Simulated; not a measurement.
# P2ZrH2O6, PBE: a self-consistent calculation at fixed positions

Program: an electronic-structure code (development build), plane waves with its own PAW datasets. The cell matches entry 1529538 of the Crystallography Open Database, at 1.007 times its volume per atom.

## Input

Lengths are in Å, energies in eV and positions fractional. Keys for the starting density, mixing and convergence are left out.

```yaml
crystal:
  lattice:
    - [5.430196, 0.0, 0.0]
    - [-2.715098, 4.702692, 0.0]
    - [0.0, 0.0, 5.591559]
  atoms:
    - { symbol: P, position: [0.3333, 0.6667, 0.298] }
    - { symbol: P, position: [0.6667, 0.3333, 0.702] }
    - { symbol: Zr, position: [0.0, 0.0, 0.0] }
    - { symbol: H, position: [0.3333, 0.6667, 0.554] }
    - { symbol: H, position: [0.6667, 0.3333, 0.446] }
    - { symbol: O, position: [0.18, 0.82, 0.214] }
    - { symbol: O, position: [0.18, 0.36, 0.214] }
    - { symbol: O, position: [0.64, 0.82, 0.214] }
    - { symbol: O, position: [0.82, 0.18, 0.786] }
    - { symbol: O, position: [0.82, 0.64, 0.786] }
    - { symbol: O, position: [0.36, 0.18, 0.786] }
kpoints:
  mp_grid: { grid: [4, 4, 3], shift: [0.0, 0.0, 0.5] }
magnetization:
  spin_polarized: false
scf:
  occupations: { method: fermi_dirac }
  lower_state_search: "off"
hamiltonian:
  pseudopotentials: { kind: paw }
  xc: pbe
basis:
  ecutwfc: 420
```

## Result

- Free energy: -9140.0427 eV per cell, -830.9130 eV per atom (its zero depends on the PAW datasets)
- Energy extrapolated to zero smearing: -9140.0427 eV per cell
- Valence electrons: 60
- k-points at the start of the run: 17
- Spin: not polarised

Electrons near each atom are the smooth valence density's integral over a sphere (radii in Å: P 1.39, Zr 1.40, H 0.66, O 0.95). The spheres may overlap, only waves up to 11 Å⁻¹ are summed, and the values aren't ionic charges.

| Atom | Electrons |
|---|---|
| P 1 | 8.95 |
| P 2 | 8.95 |
| Zr 3 | 10.28 |
| H 4 | 0.75 |
| H 5 | 0.75 |
| O 6 | 5.95 |
| O 7 | 5.95 |
| O 8 | 5.95 |
| O 9 | 5.95 |
| O 10 | 5.95 |
| O 11 | 5.95 |

Long-wave Fourier components of the smooth valence density, as the integral over the cell of the density times exp(-iG·r), in electrons:

| h k l | d, Å | Re | Im |
|---|---|---|---|
| 0 0 1 | 5.592 | 12.9 | 0.00 |
| 1 0 0 | 4.703 | 6.91 | 0.00 |
| 0 1 0 | 4.703 | 6.91 | 0.00 |
| 1 -1 0 | 4.703 | 6.90 | 0.00 |
| 0 1 1 | 3.599 | 21.9 | 0.00 |
| 0 1 -1 | 3.599 | -4.48 | 0.00 |
| 1 0 1 | 3.599 | -4.48 | 0.00 |
| 1 0 -1 | 3.599 | 21.9 | 0.00 |
| 1 -1 1 | 3.599 | 21.9 | 0.00 |
| 1 -1 -1 | 3.599 | -4.48 | 0.00 |
| 0 0 2 | 2.796 | -18.8 | 0.00 |
| 1 1 0 | 2.715 | 0.89 | 0.00 |
| 1 -2 0 | 2.715 | 0.89 | 0.00 |
| 2 -1 0 | 2.715 | 0.89 | 0.00 |

This state isn't known to be the ground state.
